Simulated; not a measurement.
# I4Tl2Ag2Se, a composed functional: a self-consistent calculation at fixed positions

Program: an electronic-structure code (development build), plane waves with its own PAW datasets. The cell is a crystal's, with a point defect. It was generated, and needn't be a real material.

## Input

Lengths are in Å, energies in eV and positions fractional. Keys for the starting density, mixing and convergence are left out.

```yaml
crystal:
  lattice:
    - [-4.297888, 4.404258, 4.152975]
    - [4.203705, -4.230288, 3.861017]
    - [4.44367, 4.376069, -3.963561]
  atoms:
    - { symbol: I, position: [0.6929, 0.188221, 0.831387] }
    - { symbol: I, position: [0.162778, 0.318709, 0.483222] }
    - { symbol: I, position: [0.346124, 0.821469, 0.159312] }
    - { symbol: I, position: [0.852017, 0.678717, 0.508005] }
    - { symbol: Tl, position: [0.271126, 0.257972, 0.029757] }
    - { symbol: Tl, position: [0.76541, 0.706423, 0.012134] }
    - { symbol: Ag, position: [0.248546, 0.758839, 0.50727] }
    - { symbol: Ag, position: [0.745997, 0.238782, 0.500666] }
    - { symbol: Se, position: [0.41304, 0.262903, 0.334701] }
kpoints:
  mp_grid: { grid: [2, 2, 2], shift: [0, 0, 0] }
magnetization:
  spin_polarized: false
scf:
  occupations: { method: fermi_dirac, width: 0.0729 }
hamiltonian:
  pseudopotentials: { kind: paw }
  xc:
    exchange: pbe
    correlation: pbe
    exx: [{ coeff: 0.309, omega: 1.072 }, { coeff: 0.112 }]
basis:
  ecutwfc: 420
```

## Result

The hybrid ran on the mesh above. Its free energy and density were then corrected to a 3×3×3 mesh, by adding the change that a PBE run showed between the two meshes.

- Free energy: -73620.4218 eV per cell, -8180.0469 eV per atom (its zero depends on the PAW datasets)
- Valence electrons: 148
- k-points at the start of the run: 8
- Spin: not polarised

Electrons near each atom are the smooth valence density's integral over a sphere (radii in Å: I 1.40, Tl 1.40, Ag 1.40, Se 1.40). The spheres may overlap, only waves up to 11 Å⁻¹ are summed, and the values aren't ionic charges.

| Atom | Electrons |
|---|---|
| I 1 | 15.11 |
| I 2 | 15.11 |
| I 3 | 15.10 |
| I 4 | 15.11 |
| Tl 5 | 11.55 |
| Tl 6 | 11.11 |
| Ag 7 | 17.95 |
| Ag 8 | 18.11 |
| Se 9 | 15.57 |

Long-wave Fourier components of the smooth valence density, as its integral over the cell times exp(-iG·r), in electrons:

| h k l | d, Å | Re | Im |
|---|---|---|---|
| 0 0 1 | 6.264 | -34.1 | -14.7 |
| 1 -1 0 | 6.053 | -18.9 | -14.9 |
| 1 0 0 | 6.047 | -9.96 | -6.63 |
| 1 0 -1 | 5.947 | 13.6 | -8.16 |
| 0 1 0 | 5.802 | -2.96 | -15.0 |
| 0 1 -1 | 5.788 | 6.74 | 6.07 |
| 1 -1 1 | 4.385 | 11.8 | -6.94 |
| 1 -1 -1 | 4.321 | 24.5 | 14.4 |
| 1 1 -1 | 4.003 | -4.95 | -20.4 |
| 1 0 1 | 3.594 | -37.9 | 14.7 |
| 2 -1 0 | 3.545 | 24.0 | -1.09 |
| 1 0 -2 | 3.532 | 34.0 | 7.14 |
| 0 1 1 | 3.524 | 15.4 | 7.12 |
| 0 1 -2 | 3.514 | -45.7 | 9.14 |

This state isn't known to be the ground state.
